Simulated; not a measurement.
# Ag5HgK2S4, a composed functional: a self-consistent calculation at fixed positions

Program: an electronic-structure code (development build), plane waves with its own PAW datasets. The cell is a crystal's, with a point defect. It was generated, and needn't be a real material.

## Input

Lengths are in Å, energies in eV and positions fractional. Keys for the starting density, mixing and convergence are left out.

```yaml
crystal:
  lattice:
    - [-0.001329, 4.243689, 0.008544]
    - [8.037091, -2.124362, 0.013816]
    - [3.638362, -0.016546, -7.711593]
  atoms:
    - { symbol: Ag, position: [0.696466, 0.38133, 0.559958] }
    - { symbol: Hg, position: [0.322834, 0.628394, 0.436842] }
    - { symbol: K, position: [0.160235, 0.267925, 0.947802] }
    - { symbol: K, position: [0.883068, 0.732491, 0.044551] }
    - { symbol: Ag, position: [0.582749, 0.188432, 0.340492] }
    - { symbol: Ag, position: [0.396774, 0.804655, 0.657471] }
    - { symbol: S, position: [0.500034, 0.026922, 0.781581] }
    - { symbol: S, position: [0.473043, 0.968739, 0.215016] }
    - { symbol: S, position: [0.215422, 0.413888, 0.291129] }
    - { symbol: S, position: [0.779651, 0.590131, 0.711167] }
    - { symbol: Ag, position: [0.0665, 0.121859, 0.593519] }
    - { symbol: Ag, position: [0.933518, 0.896001, 0.399873] }
kpoints:
  mp_grid: { grid: [5, 3, 3], shift: [0.0, 0.0, 0.5] }
magnetization:
  spin_polarized: false
scf:
  occupations: { method: fermi_dirac }
  lower_state_search: "off"
hamiltonian:
  pseudopotentials: { kind: paw }
  xc: { exchange: { pbe: 0.75, slater: 0.25 }, correlation: vwn5 }
total_charge: -2
basis:
  ecutwfc: 420
```

## Result

- Free energy: -58496.1401 eV per cell, -4874.6783 eV per atom (its zero depends on the PAW datasets)
- Energy extrapolated to zero smearing: -58496.0904 eV per cell
- Valence electrons: 159
- k-points at the start of the run: 23
- Spin: not polarised

Electrons near each atom are the smooth valence density's integral over a sphere (radii in Å: Ag 1.40, Hg 1.40, K 1.40, S 1.32). The spheres may overlap, only waves up to 11 Å⁻¹ are summed, and the values aren't ionic charges.

| Atom | Electrons |
|---|---|
| Ag 1 | 18.20 |
| Hg 2 | 18.87 |
| K 3 | 7.88 |
| K 4 | 7.88 |
| Ag 5 | 18.20 |
| Ag 6 | 18.22 |
| S 7 | 5.47 |
| S 8 | 5.52 |
| S 9 | 5.42 |
| S 10 | 5.42 |
| Ag 11 | 18.21 |
| Ag 12 | 18.21 |

Long-wave Fourier components of the smooth valence density, as its integral over the cell times exp(-iG·r), in electrons:

| h k l | d, Å | Re | Im |
|---|---|---|---|
| 0 0 1 | 7.720 | -67.1 | -0.91 |
| 0 1 0 | 7.276 | 13.3 | 0.30 |
| 0 1 1 | 6.976 | -6.13 | -1.39 |
| 0 1 -1 | 4.437 | 1.07 | 1.95 |
| 0 1 2 | 4.234 | -12.3 | 1.07 |
| 1 0 0 | 4.075 | -7.57 | -2.92 |
| 1 -1 0 | 4.073 | -3.51 | -0.49 |
| 0 2 1 | 4.013 | -5.58 | -0.88 |
| 0 0 2 | 3.860 | 15.9 | 1.23 |
| 1 -1 -1 | 3.800 | 9.48 | -1.92 |
| 1 0 1 | 3.788 | 12.3 | 0.33 |
| 0 2 0 | 3.638 | -17.8 | -1.45 |
| 0 2 2 | 3.488 | 0.29 | 1.80 |
| 1 0 -1 | 3.444 | 1.44 | -1.40 |

This state isn't known to be the ground state.
